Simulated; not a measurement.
# Al2C2Cr, a composed functional: a self-consistent calculation at fixed positions

Program: an electronic-structure code (development build), plane waves with its own PAW datasets. The cell is a known structure type with other elements put in, at an estimated volume. It was generated, and needn't be a real material.

## Input

Lengths are in Å, energies in eV and positions fractional. Keys for the starting density, mixing and convergence are left out.

```yaml
crystal:
  lattice:
    - [3.285839, 0.0, 0.0]
    - [-1.642919, 2.845622, 0.0]
    - [0.0, 0.0, 5.659972]
  atoms:
    - { symbol: Al, position: [0.33333, 0.66667, 0.3773] }
    - { symbol: Al, position: [0.66667, 0.33333, 0.6227] }
    - { symbol: C, position: [0.33333, 0.66667, 0.7346] }
    - { symbol: C, position: [0.66667, 0.33333, 0.2654] }
    - { symbol: Cr, position: [0.0, 0.0, 0.0], spin: 3.0 }
kpoints:
  mp_grid: { grid: [4, 4, 2], shift: [0, 0, 0] }
magnetization:
  spin_polarized: true
scf:
  occupations: { method: gaussian, width: 0.2412 }
hamiltonian:
  pseudopotentials: { kind: paw }
  xc:
    exchange: pbe
    correlation: pbe
    exx: [{ coeff: 0.192, omega: 1.151 }, { coeff: 0.102 }]
basis:
  ecutwfc: 420
```

## Result

The hybrid ran on the mesh above. Its free energy and density were then corrected to a 6×6×3 mesh, by adding the change that a PBE run showed between the two meshes.

- Free energy: -4952.6372 eV per cell, -990.5274 eV per atom (its zero depends on the PAW datasets)
- Valence electrons: 28
- k-points at the start of the run: 8
- Spin: collinear
- Total spin moment of the cell: about 3.8 μB

Electrons near each atom are the smooth valence density's integral over a sphere (radii in Å: Al 1.40, C 1.06, Cr 1.40). The spheres may overlap, only waves up to 11 Å⁻¹ are summed, and the values aren't ionic charges. The spin moments are the program's own, from other spheres that don't overlap.

| Atom | Electrons | Spin moment, μB |
|---|---|---|
| Al 1 | 3.42 | 0.01 |
| Al 2 | 3.42 | 0.01 |
| C 3 | 4.01 | -0.04 |
| C 4 | 4.01 | -0.04 |
| Cr 5 | 13.15 | 3.23 |

Long-wave Fourier components of the smooth valence density, as its integral over the cell times exp(-iG·r), in electrons:

| h k l | d, Å | Re | Im |
|---|---|---|---|
| 0 0 1 | 5.660 | 8.84 | 0.00 |
| 0 1 0 | 2.846 | 6.28 | 0.00 |
| 1 -1 0 | 2.846 | 6.28 | 0.00 |
| 1 0 0 | 2.846 | 6.28 | 0.00 |
| 0 0 2 | 2.830 | 4.52 | 0.00 |
| 0 1 1 | 2.542 | 5.52 | 0.00 |
| 0 1 -1 | 2.542 | 12.0 | 0.00 |
| 1 0 1 | 2.542 | 12.0 | 0.00 |
| 1 0 -1 | 2.542 | 5.52 | 0.00 |
| 1 -1 1 | 2.542 | 5.52 | 0.00 |
| 1 -1 -1 | 2.542 | 12.0 | 0.00 |
| 0 1 2 | 2.007 | 8.54 | 0.00 |
| 0 1 -2 | 2.007 | 7.19 | 0.00 |
| 1 0 2 | 2.007 | 7.19 | 0.00 |

This state isn't known to be the ground state.
